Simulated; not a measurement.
# Br4N2C8F6Te2O2K2, r2SCAN: a self-consistent calculation at fixed positions

Program: an electronic-structure code (development build), plane waves with its own PAW datasets. The cell is a stack of two films. It was generated, and needn't be a real material.

## Input

Lengths are in Å, energies in eV and positions fractional. Keys for the starting density, mixing and convergence are left out.

```yaml
crystal:
  lattice:
    - [7.272603, 0.047365, 0.07808]
    - [-0.035602, -6.644863, -0.024673]
    - [0.127193, 0.044893, 11.856324]
  atoms:
    - { symbol: Br, position: [0.272706, 0.766534, 0.320438] }
    - { symbol: Br, position: [0.829485, 0.939186, 0.406228] }
    - { symbol: Br, position: [0.81427, 0.60972, 0.140851] }
    - { symbol: Br, position: [0.266659, 0.463003, 0.045218] }
    - { symbol: "N", position: [0.5508, 0.002209, 0.116938] }
    - { symbol: "N", position: [0.526322, 0.376475, 0.352292] }
    - { symbol: C, position: [0.411442, 0.068956, 0.154437] }
    - { symbol: C, position: [0.67702, 0.340972, 0.313221] }
    - { symbol: C, position: [0.213138, 0.132711, 0.184809] }
    - { symbol: C, position: [0.856661, 0.26224, 0.270087] }
    - { symbol: C, position: [0.130241, 0.009769, 0.263836] }
    - { symbol: C, position: [0.950749, 0.056196, 0.305369] }
    - { symbol: C, position: [0.96071, 0.372931, 0.192072] }
    - { symbol: C, position: [0.135872, 0.296867, 0.15342] }
    - { symbol: F, position: [0.980428, 0.424571, 0.618023] }
    - { symbol: F, position: [0.218287, 0.898553, 0.689373] }
    - { symbol: Te, position: [0.687033, 0.486513, 0.902092] }
    - { symbol: Te, position: [0.336656, 0.987523, 0.840804] }
    - { symbol: F, position: [0.702726, 0.202734, 0.89438] }
    - { symbol: F, position: [0.335545, 0.698792, 0.844248] }
    - { symbol: O, position: [0.910489, 0.523358, 0.849308] }
    - { symbol: O, position: [0.1206, 0.023636, 0.884281] }
    - { symbol: K, position: [0.86465, 0.968099, 0.717731] }
    - { symbol: K, position: [0.351984, 0.458591, 0.580736] }
    - { symbol: F, position: [0.637496, 0.565161, 0.716365] }
    - { symbol: F, position: [0.571945, 0.072149, 0.565669] }
kpoints:
  mp_grid: { grid: [3, 3, 2], shift: [0.0, 0.5, 0.5] }
magnetization:
  spin_polarized: false
scf:
  occupations: { method: fermi_dirac, width: 0.0182 }
  lower_state_search: "off"
hamiltonian:
  pseudopotentials: { kind: paw }
  xc: r2scan
basis:
  ecutwfc: 500
```

## Result

- Free energy: -37012.8899 eV per cell, -1423.5727 eV per atom (its zero depends on the PAW datasets)
- Energy extrapolated to zero smearing: -37012.8896 eV per cell
- Valence electrons: 174
- k-points at the start of the run: 9
- Spin: not polarised

Electrons near each atom are the smooth valence density's integral over a sphere (radii in Å: Br 1.40, N 1.02, C 1.06, F 0.96, Te 1.40, O 0.95, K 1.40). The spheres may overlap, only waves up to 11 Å⁻¹ are summed, and the values aren't ionic charges.

| Atom | Electrons |
|---|---|
| Br 1 | 6.03 |
| Br 2 | 6.54 |
| Br 3 | 6.08 |
| Br 4 | 6.19 |
| N 5 | 5.18 |
| N 6 | 5.12 |
| C 7 | 4.65 |
| C 8 | 4.65 |
| C 9 | 4.90 |
| C 10 | 4.44 |
| C 11 | 4.41 |
| C 12 | 4.49 |
| C 13 | 4.35 |
| C 14 | 4.63 |
| F 15 | 6.61 |
| F 16 | 6.68 |
| Te 17 | 14.58 |
| Te 18 | 14.87 |
| F 19 | 6.76 |
| F 20 | 6.74 |
| O 21 | 5.68 |
| O 22 | 5.84 |
| K 23 | 7.80 |
| K 24 | 7.79 |
| F 25 | 6.62 |
| F 26 | 6.62 |

Long-wave Fourier components of the smooth valence density, as its integral over the cell times exp(-iG·r), in electrons:

| h k l | d, Å | Re | Im |
|---|---|---|---|
| 0 0 1 | 11.854 | 19.3 | 21.8 |
| 1 0 0 | 7.271 | -5.94 | 1.13 |
| 0 1 0 | 6.644 | 2.96 | -10.9 |
| 1 0 1 | 6.258 | -2.95 | -11.2 |
| 1 0 -1 | 6.140 | -2.70 | 7.73 |
| 0 0 2 | 5.927 | -29.1 | 15.1 |
| 0 1 -1 | 5.814 | 9.11 | 0.82 |
| 0 1 1 | 5.778 | -20.6 | -3.39 |
| 1 -1 0 | 4.934 | -11.9 | -21.5 |
| 1 1 0 | 4.876 | 14.2 | -24.7 |
| 1 0 2 | 4.643 | -21.2 | -1.81 |
| 1 -1 1 | 4.588 | 7.89 | -23.8 |
| 1 0 -2 | 4.547 | -3.49 | 10.8 |
| 1 1 1 | 4.524 | 7.41 | -17.7 |

This state isn't known to be the ground state.
